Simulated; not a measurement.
# Pb2O7N2F2, a composed functional: a self-consistent calculation at fixed positions

Program: an electronic-structure code (development build), plane waves with its own PAW datasets. The cell is strained, with displaced atoms. It was generated, and needn't be a real material.

## Input

Lengths are in Å, energies in eV and positions fractional. Keys for the starting density, mixing and convergence are left out.

```yaml
crystal:
  lattice:
    - [-5.252259, -0.03269, 0.024494]
    - [-0.023251, 0.014533, 5.037605]
    - [0.035973, 7.544304, 2.541094]
  atoms:
    - { symbol: Pb, position: [0.979437, 0.110386, 0.76687] }
    - { symbol: Pb, position: [0.016002, 0.872177, 0.242177] }
    - { symbol: O, position: [0.512425, 0.298098, 0.769318] }
    - { symbol: O, position: [0.501493, 0.064143, 0.208232] }
    - { symbol: O, position: [0.299542, 0.650106, 0.626273] }
    - { symbol: O, position: [0.761005, 0.269071, 0.372791] }
    - { symbol: O, position: [0.735276, 0.70357, 0.628386] }
    - { symbol: O, position: [0.300377, 0.326542, 0.383411] }
    - { symbol: "N", position: [0.483518, 0.549788, 0.668154] }
    - { symbol: "N", position: [0.476375, 0.202652, 0.328988] }
    - { symbol: F, position: [0.784144, 0.798855, 0.985067] }
    - { symbol: F, position: [0.245581, 0.793026, 0.004218] }
    - { symbol: O, position: [0.032784, 0.279338, 0.010048] }
kpoints:
  mp_grid: { grid: [4, 4, 3], shift: [0.0, 0.5, 0.0] }
magnetization:
  spin_polarized: false
scf:
  occupations: { method: fermi_dirac, width: 0.0207 }
  lower_state_search: "off"
hamiltonian:
  pseudopotentials: { kind: paw }
  xc: { exchange: { b88: 0.53, rpw86: 0.47 }, correlation: lda }
basis:
  ecutwfc: 420
```

## Result

- Free energy: -30594.3773 eV per cell, -2353.4136 eV per atom (its zero depends on the PAW datasets)
- Energy extrapolated to zero smearing: -30594.3602 eV per cell
- Valence electrons: 94
- k-points at the start of the run: 24
- Spin: not polarised

Electrons near each atom are the smooth valence density's integral over a sphere (radii in Å: Pb 1.40, O 0.95, N 1.02, F 0.96). The spheres may overlap, only waves up to 11 Å⁻¹ are summed, and the values aren't ionic charges.

| Atom | Electrons |
|---|---|
| Pb 1 | 11.78 |
| Pb 2 | 11.76 |
| O 3 | 5.91 |
| O 4 | 5.67 |
| O 5 | 6.36 |
| O 6 | 5.44 |
| O 7 | 5.53 |
| O 8 | 5.85 |
| N 9 | 6.80 |
| N 10 | 5.63 |
| F 11 | 6.66 |
| F 12 | 6.61 |
| O 13 | 5.36 |

Long-wave Fourier components of the smooth valence density, as its integral over the cell times exp(-iG·r), in electrons:

| h k l | d, Å | Re | Im |
|---|---|---|---|
| 0 0 1 | 7.537 | 2.94 | 0.46 |
| 1 0 0 | 5.252 | 6.11 | -0.76 |
| 0 1 1 | 4.786 | 9.98 | -3.40 |
| 0 1 0 | 4.769 | 10.8 | -2.39 |
| 1 0 -1 | 4.335 | 15.4 | 0.20 |
| 1 0 1 | 4.284 | 8.59 | -1.92 |
| 0 0 2 | 3.768 | -13.2 | -0.19 |
| 0 1 2 | 3.568 | 10.1 | 16.2 |
| 1 1 0 | 3.553 | 13.2 | 8.84 |
| 0 1 -1 | 3.547 | 12.6 | 16.5 |
| 1 1 1 | 3.546 | 9.19 | 4.02 |
| 1 -1 -1 | 3.529 | 13.1 | -9.91 |
| 1 -1 0 | 3.508 | 12.4 | -1.85 |
| 1 0 -2 | 3.080 | 3.55 | -4.35 |

This state isn't known to be the ground state.
